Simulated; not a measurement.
# NiLa2, PBE with spin-orbit coupling: a self-consistent calculation at fixed positions

Program: an electronic-structure code (development build), plane waves with its own PAW datasets. The cell is a known structure type with other elements put in, at an estimated volume. It was generated, and needn't be a real material.

## Input

Lengths are in Å, energies in eV and positions fractional. Keys for the starting density, mixing and convergence are left out.

```yaml
crystal:
  lattice:
    - [1.907445, 3.30379, 0.0]
    - [-1.907445, 3.30379, 0.0]
    - [0.0, 0.0, 6.10276]
  atoms:
    - { symbol: Ni, position: [0.0, 0.0, 0.0], spin: 2, spin_axis: [0.0, 0.0, 1.0] }
    - { symbol: La, position: [0.33333, 0.33334, 0.239] }
    - { symbol: La, position: [0.66667, 0.66666, 0.761] }
kpoints:
  mp_grid: { grid: [5, 5, 3], shift: [0.0, 0.0, 0.0] }
magnetization:
  noncollinear: true
  spin_orbit: true
scf:
  occupations: { method: fermi_dirac }
hamiltonian:
  pseudopotentials: { kind: paw_fr }
  xc: pbe
basis:
  ecutwfc: 420
```

## Result

- Free energy: -18350.7700 eV per cell, -6116.9233 eV per atom (its zero depends on the PAW datasets)
- Energy extrapolated to zero smearing: -18350.7250 eV per cell
- Valence electrons: 40
- k-points at the start of the run: 12
- Spin: spinor wavefunctions, with every site's spin moment under 0.01 μB

Electrons near each atom are the smooth valence density's integral over a sphere (radii in Å: Ni 1.38, La 1.40). The spheres may overlap, only waves up to 11 Å⁻¹ are summed, and the values aren't ionic charges.

| Atom | Electrons |
|---|---|
| Ni 1 | 18.11 |
| La 2 | 8.45 |
| La 3 | 8.45 |

Long-wave Fourier components of the smooth valence density, as its integral over the cell times exp(-iG·r), in electrons:

| h k l | d, Å | Re | Im |
|---|---|---|---|
| 0 0 1 | 6.103 | 18.0 | 0.00 |
| 0 1 0 | 3.304 | 9.63 | 0.00 |
| 1 0 0 | 3.304 | 9.63 | 0.00 |
| 1 1 0 | 3.304 | 9.63 | 0.00 |
| 0 0 2 | 3.051 | 5.59 | 0.00 |
| 0 1 1 | 2.905 | 6.59 | 0.00 |
| 0 1 -1 | 2.905 | 19.7 | 0.00 |
| 1 0 1 | 2.905 | 6.59 | 0.00 |
| 1 0 -1 | 2.905 | 19.7 | 0.00 |
| 1 1 1 | 2.905 | 19.7 | 0.00 |
| 1 1 -1 | 2.905 | 6.59 | 0.00 |
| 0 1 2 | 2.242 | 13.0 | 0.00 |
| 0 1 -2 | 2.242 | 13.9 | 0.00 |
| 1 0 2 | 2.242 | 13.0 | 0.00 |

This state isn't known to be the ground state.
